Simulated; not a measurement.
# N2C8Br4Ni2, LDA: a self-consistent calculation at fixed positions

Program: an electronic-structure code (development build), plane waves with its own PAW datasets. The cell is a known structure type with other elements put in, at an estimated volume. It was generated, and needn't be a real material.

## Input

Lengths are in Å, energies in eV and positions fractional. Keys for the starting density, mixing and convergence are left out.

```yaml
crystal:
  lattice:
    - [0.0, 6.64893, 0.0]
    - [6.828316, -3.324465, 0.0]
    - [-2.021414, 3.324465, -7.913746]
  atoms:
    - { symbol: "N", position: [0.8752, 0.8673, 0.1169] }
    - { symbol: "N", position: [0.1248, 0.1327, 0.8831] }
    - { symbol: C, position: [0.8544, 0.0025, 0.2937] }
    - { symbol: C, position: [0.1456, 0.9975, 0.7063] }
    - { symbol: C, position: [0.7609, 0.6536, 0.1318] }
    - { symbol: C, position: [0.2391, 0.3464, 0.8682] }
    - { symbol: C, position: [0.757, 0.8991, 0.0207] }
    - { symbol: C, position: [0.8786, 0.1009, 0.9793] }
    - { symbol: C, position: [0.243, 0.1009, 0.9793] }
    - { symbol: C, position: [0.1214, 0.8991, 0.0207] }
    - { symbol: Br, position: [0.14941, 0.62488, 0.32606] }
    - { symbol: Br, position: [0.85059, 0.37512, 0.67394] }
    - { symbol: Ni, position: [0.25464, 0.5, 0.5] }
    - { symbol: Ni, position: [0.74536, 0.5, 0.5] }
    - { symbol: Br, position: [0.4556, 0.25361, 0.34241] }
    - { symbol: Br, position: [0.5444, 0.74639, 0.65759] }
kpoints:
  mp_grid: { grid: [3, 3, 3], shift: [0.0, 0.5, 0.5] }
magnetization:
  spin_polarized: false
scf:
  occupations: { method: fermi_dirac, width: 0.0314 }
  lower_state_search: "off"
hamiltonian:
  pseudopotentials: { kind: paw }
  xc: lda
basis:
  ecutwfc: 420
```

## Result

- Free energy: -24975.3935 eV per cell, -1560.9621 eV per atom (its zero depends on the PAW datasets)
- Energy extrapolated to zero smearing: -24975.3416 eV per cell
- Valence electrons: 106
- k-points at the start of the run: 10
- Spin: not polarised

Electrons near each atom are the smooth valence density's integral over a sphere (radii in Å: N 1.02, C 1.06, Br 1.40, Ni 1.38). The spheres may overlap, only waves up to 11 Å⁻¹ are summed, and the values aren't ionic charges.

| Atom | Electrons |
|---|---|
| N 1 | 5.56 |
| N 2 | 5.56 |
| C 3 | 3.34 |
| C 4 | 3.34 |
| C 5 | 3.34 |
| C 6 | 3.34 |
| C 7 | 3.91 |
| C 8 | 3.91 |
| C 9 | 3.91 |
| C 10 | 3.91 |
| Br 11 | 5.95 |
| Br 12 | 5.95 |
| Ni 13 | 17.25 |
| Ni 14 | 17.25 |
| Br 15 | 5.96 |
| Br 16 | 5.96 |

Long-wave Fourier components of the smooth valence density, as the integral over the cell of the density times exp(-iG·r), in electrons:

| h k l | d, Å | Re | Im |
|---|---|---|---|
| 0 0 1 | 7.914 | -22.3 | 0.00 |
| 0 1 0 | 6.616 | -21.7 | 0.00 |
| 0 1 -1 | 5.836 | 40.3 | 0.00 |
| 1 0 0 | 5.777 | 10.7 | 0.00 |
| 1 -1 1 | 5.777 | 10.7 | 0.00 |
| 1 0 1 | 5.369 | 16.2 | 0.00 |
| 1 -1 0 | 5.369 | 16.2 | 0.00 |
| 0 1 1 | 4.552 | 50.3 | 0.00 |
| 1 0 -1 | 4.182 | 6.55 | 0.00 |
| 1 -1 2 | 4.182 | 6.55 | 0.00 |
| 0 0 2 | 3.957 | 28.9 | 0.00 |
| 0 1 -2 | 3.840 | -35.5 | 0.00 |
| 1 1 0 | 3.755 | 1.07 | 0.00 |
| 1 -2 1 | 3.755 | 1.07 | 0.00 |

This state isn't known to be the ground state. Spin polarisation was switched off, and a magnetic state may lie much lower.
